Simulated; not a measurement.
# V2O2Cl2, PBE0: a self-consistent calculation at fixed positions

Program: an electronic-structure code (development build), plane waves with its own PAW datasets. The cell is a known structure type with other elements put in, then strained and with its atoms displaced. It was generated, and needn't be a real material.

## Input

Lengths are in Å, energies in eV and positions fractional. Keys for the starting density, mixing and convergence are left out.

```yaml
crystal:
  lattice:
    - [3.631497, -0.00359, -0.00653]
    - [-0.00359, 3.642977, 0.0015]
    - [-0.011022, 0.002532, 6.153559]
  atoms:
    - { symbol: V, position: [0.936734, 0.456667, 0.161033], spin: 2.0 }
    - { symbol: V, position: [0.476191, 0.062613, 0.822319], spin: -2.0 }
    - { symbol: O, position: [0.993403, 0.004833, 0.974964], spin: 0.0 }
    - { symbol: O, position: [0.503595, 0.517999, 0.981111], spin: 0.0 }
    - { symbol: Cl, position: [0.055752, 0.415761, 0.60241], spin: 0.0 }
    - { symbol: Cl, position: [0.454405, 0.012593, 0.393933], spin: 0.0 }
kpoints:
  mp_grid: { grid: [3, 3, 2], shift: [0, 0, 0] }
magnetization:
  spin_polarized: true
scf:
  occupations: { method: cold, width: 0.0286 }
hamiltonian:
  pseudopotentials: { kind: paw }
  xc: pbe0
basis:
  ecutwfc: 420
```

## Result

The hybrid ran on the mesh above. Its free energy and density were then corrected to a 5×5×3 mesh, by adding the change that a PBE run showed between the two meshes.

- Free energy: -9122.3808 eV per cell, -1520.3968 eV per atom (its zero depends on the PAW datasets)
- Valence electrons: 52
- k-points at the start of the run: 10
- Spin: collinear
- Total spin moment of the cell: about 0.0 μB

Electrons near each atom are the smooth valence density's integral over a sphere (radii in Å: V 1.40, O 0.95, Cl 1.28). The spheres may overlap, only waves up to 11 Å⁻¹ are summed, and the values aren't ionic charges. The spin moments are the program's own, from other spheres that don't overlap.

| Atom | Electrons | Spin moment, μB |
|---|---|---|
| V 1 | 11.95 | 1.54 |
| V 2 | 12.27 | -1.51 |
| O 3 | 5.74 | -0.02 |
| O 4 | 5.77 | -0.01 |
| Cl 5 | 6.39 | 0.02 |
| Cl 6 | 6.34 | -0.01 |

Long-wave Fourier components of the smooth valence density, as its integral over the cell times exp(-iG·r), in electrons:

| h k l | d, Å | Re | Im |
|---|---|---|---|
| 0 0 1 | 6.154 | 12.7 | 2.06 |
| 0 1 0 | 3.643 | 0.29 | -8.20 |
| 1 0 0 | 3.631 | -0.71 | -0.22 |
| 0 1 1 | 3.136 | 0.71 | 9.20 |
| 0 1 -1 | 3.134 | -3.16 | -10.3 |
| 1 0 -1 | 3.132 | -3.53 | 12.8 |
| 1 0 1 | 3.123 | 4.40 | -6.15 |
| 0 0 2 | 3.077 | 2.03 | 1.63 |
| 1 -1 0 | 2.574 | -9.77 | -2.95 |
| 1 1 0 | 2.569 | -10.2 | -4.33 |
| 1 -1 -1 | 2.378 | 3.27 | -4.21 |
| 1 1 -1 | 2.373 | 10.3 | -0.92 |
| 1 -1 1 | 2.372 | 4.92 | -0.25 |
| 1 1 1 | 2.369 | 0.09 | -1.74 |

This state isn't known to be the ground state. A hybrid can settle in a wrong state on a partly filled d or f shell, so these values are doubtful.
